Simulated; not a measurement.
# O9C3Ca2Na2, a composed functional: a self-consistent calculation at fixed positions

Program: an electronic-structure code (development build), plane waves with its own PAW datasets. The cell is strained, with displaced atoms. It was generated, and needn't be a real material.

## Input

Lengths are in Å, energies in eV and positions fractional. Keys for the starting density, mixing and convergence are left out.

```yaml
crystal:
  lattice:
    - [-4.972237, 0.009711, 0.000334]
    - [0.010569, -5.552878, 3.507061]
    - [-0.011048, 5.568541, 3.531385]
  atoms:
    - { symbol: O, position: [0.515447, 0.889207, 0.249375] }
    - { symbol: O, position: [0.501884, 0.268884, 0.88513] }
    - { symbol: O, position: [0.301265, 0.861735, 0.549094] }
    - { symbol: O, position: [0.716353, 0.565706, 0.866551] }
    - { symbol: O, position: [0.723376, 0.850555, 0.549175] }
    - { symbol: O, position: [0.246032, 0.579956, 0.869744] }
    - { symbol: C, position: [0.516949, 0.860209, 0.461235] }
    - { symbol: C, position: [0.500354, 0.469037, 0.875472] }
    - { symbol: O, position: [0.004015, 0.049301, 0.042431] }
    - { symbol: O, position: [0.992873, 0.210724, 0.427633] }
    - { symbol: O, position: [0.01639, 0.400114, 0.223349] }
    - { symbol: C, position: [0.007504, 0.235024, 0.237894] }
    - { symbol: Ca, position: [0.998373, 0.208972, 0.795437] }
    - { symbol: Ca, position: [0.018709, 0.758763, 0.204505] }
    - { symbol: Na, position: [0.500649, 0.915246, 0.943826] }
    - { symbol: Na, position: [0.009755, 0.622338, 0.618412] }
kpoints:
  mp_grid: { grid: [4, 3, 3], shift: [0.5, 0.5, 0.5] }
magnetization:
  spin_polarized: false
scf:
  occupations: { method: fermi_dirac }
  lower_state_search: "off"
hamiltonian:
  pseudopotentials: { kind: paw }
  xc:
    exchange: { pbe: { weight: 1.0, kappa: 0.54, mu: 0.1173 } }
    correlation: lda
basis:
  ecutwfc: 420
```

## Result

- Free energy: -12441.3022 eV per cell, -777.5814 eV per atom (its zero depends on the PAW datasets)
- Energy extrapolated to zero smearing: -12441.3022 eV per cell
- Valence electrons: 104
- k-points at the start of the run: 18
- Spin: not polarised

Electrons near each atom are the smooth valence density's integral over a sphere (radii in Å: O 0.95, C 1.06, Ca 1.40, Na 1.40). The spheres may overlap, only waves up to 11 Å⁻¹ are summed, and the values aren't ionic charges.

| Atom | Electrons |
|---|---|
| O 1 | 5.73 |
| O 2 | 5.85 |
| O 3 | 6.09 |
| O 4 | 6.00 |
| O 5 | 6.12 |
| O 6 | 5.78 |
| C 7 | 6.11 |
| C 8 | 5.32 |
| O 9 | 5.93 |
| O 10 | 5.90 |
| O 11 | 6.25 |
| C 12 | 6.37 |
| Ca 13 | 8.48 |
| Ca 14 | 8.49 |
| Na 15 | 8.46 |
| Na 16 | 8.55 |

Long-wave Fourier components of the smooth valence density, as the integral over the cell of the density times exp(-iG·r), in electrons:

| h k l | d, Å | Re | Im |
|---|---|---|---|
| 0 0 1 | 5.959 | 8.12 | 6.78 |
| 0 1 0 | 5.936 | 5.74 | 10.0 |
| 0 1 -1 | 5.561 | -6.16 | 0.99 |
| 1 0 0 | 4.972 | 14.2 | -0.93 |
| 1 0 1 | 3.822 | -9.12 | -10.3 |
| 1 -1 0 | 3.815 | -10.9 | 13.4 |
| 1 0 -1 | 3.814 | -7.96 | 8.62 |
| 1 1 0 | 3.808 | -9.78 | -11.4 |
| 1 -1 1 | 3.714 | 11.3 | 0.70 |
| 1 1 -1 | 3.699 | 11.1 | -2.23 |
| 0 1 1 | 3.519 | -1.05 | -17.2 |
| 0 1 -2 | 3.286 | -1.55 | 11.7 |
| 0 2 -1 | 3.274 | -3.30 | -8.99 |
| 0 0 2 | 2.980 | 1.14 | 8.26 |

This state isn't known to be the ground state.
